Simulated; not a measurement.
# H8Ru2Mg4Au, r2SCAN: a self-consistent calculation at fixed positions

Program: an electronic-structure code (development build), plane waves with its own PAW datasets. The cell is a crystal's, with a point defect. It was generated, and needn't be a real material.

## Input

Lengths are in Å, energies in eV and positions fractional. Keys for the starting density, mixing and convergence are left out.

```yaml
crystal:
  lattice:
    - [3.603557, 4.295549, 0.005143]
    - [3.611999, -4.302579, 0.000883]
    - [-0.004149, -0.002443, -4.947681]
  atoms:
    - { symbol: H, position: [0.275091, 0.729241, 0.518352] }
    - { symbol: H, position: [0.727603, 0.270792, 0.996492] }
    - { symbol: H, position: [0.716984, 0.269052, 0.49038] }
    - { symbol: H, position: [0.26728, 0.712167, 0.986118] }
    - { symbol: Ru, position: [0.128749, 0.860766, 0.748813] }
    - { symbol: Ru, position: [0.861255, 0.138153, 0.249591] }
    - { symbol: H, position: [0.875839, 0.661467, 0.761444] }
    - { symbol: H, position: [0.129112, 0.357203, 0.263415] }
    - { symbol: H, position: [0.651682, 0.883493, 0.256997] }
    - { symbol: H, position: [0.349224, 0.111582, 0.750232] }
    - { symbol: Mg, position: [0.650383, 0.920817, 0.745284] }
    - { symbol: Mg, position: [0.343443, 0.055448, 0.266135] }
    - { symbol: Mg, position: [0.932987, 0.64194, 0.247491] }
    - { symbol: Mg, position: [0.07471, 0.350351, 0.765979] }
    - { symbol: Au, position: [0.430473, 0.55542, 0.14317] }
kpoints:
  mp_grid: { grid: [3, 3, 4], shift: [0.5, 0.5, 0.5] }
magnetization:
  spin_polarized: false
scf:
  occupations: { method: fermi_dirac, width: 0.1465 }
  lower_state_search: "off"
hamiltonian:
  pseudopotentials: { kind: paw }
  xc: r2scan
basis:
  ecutwfc: 500
```

## Result

- Free energy: -32781.1392 eV per cell, -2185.4093 eV per atom (its zero depends on the PAW datasets)
- Energy extrapolated to zero smearing: -32781.0633 eV per cell
- Valence electrons: 99
- k-points at the start of the run: 18
- Spin: not polarised

Electrons near each atom are the smooth valence density's integral over a sphere (radii in Å: H 0.66, Ru 1.40, Mg 1.40, Au 1.40). The spheres may overlap, only waves up to 11 Å⁻¹ are summed, and the values aren't ionic charges.

| Atom | Electrons |
|---|---|
| H 1 | 0.71 |
| H 2 | 0.67 |
| H 3 | 0.68 |
| H 4 | 0.82 |
| Ru 5 | 15.61 |
| Ru 6 | 15.50 |
| H 7 | 0.72 |
| H 8 | 0.70 |
| H 9 | 0.71 |
| H 10 | 0.70 |
| Mg 11 | 8.96 |
| Mg 12 | 9.01 |
| Mg 13 | 9.02 |
| Mg 14 | 8.96 |
| Au 15 | 18.09 |

Long-wave Fourier components of the smooth valence density, as its integral over the cell times exp(-iG·r), in electrons:

| h k l | d, Å | Re | Im |
|---|---|---|---|
| 0 1 0 | 5.532 | 7.48 | 6.58 |
| 1 0 0 | 5.522 | 9.12 | -6.87 |
| 0 0 1 | 4.948 | 9.56 | -12.2 |
| 1 -1 0 | 4.299 | -2.01 | 10.6 |
| 0 1 -1 | 3.689 | -1.27 | -7.50 |
| 1 0 -1 | 3.688 | -13.1 | -13.1 |
| 0 1 1 | 3.687 | -18.0 | 12.4 |
| 1 0 1 | 3.681 | 0.50 | 6.54 |
| 1 1 0 | 3.608 | 9.41 | 1.01 |
| 1 -1 -1 | 3.247 | 4.05 | 11.7 |
| 1 -1 1 | 3.244 | 7.28 | 1.74 |
| 1 1 -1 | 2.917 | 7.60 | 10.2 |
| 1 1 1 | 2.913 | 6.52 | -8.75 |
| 0 2 0 | 2.766 | 8.05 | -5.93 |

This state isn't known to be the ground state.
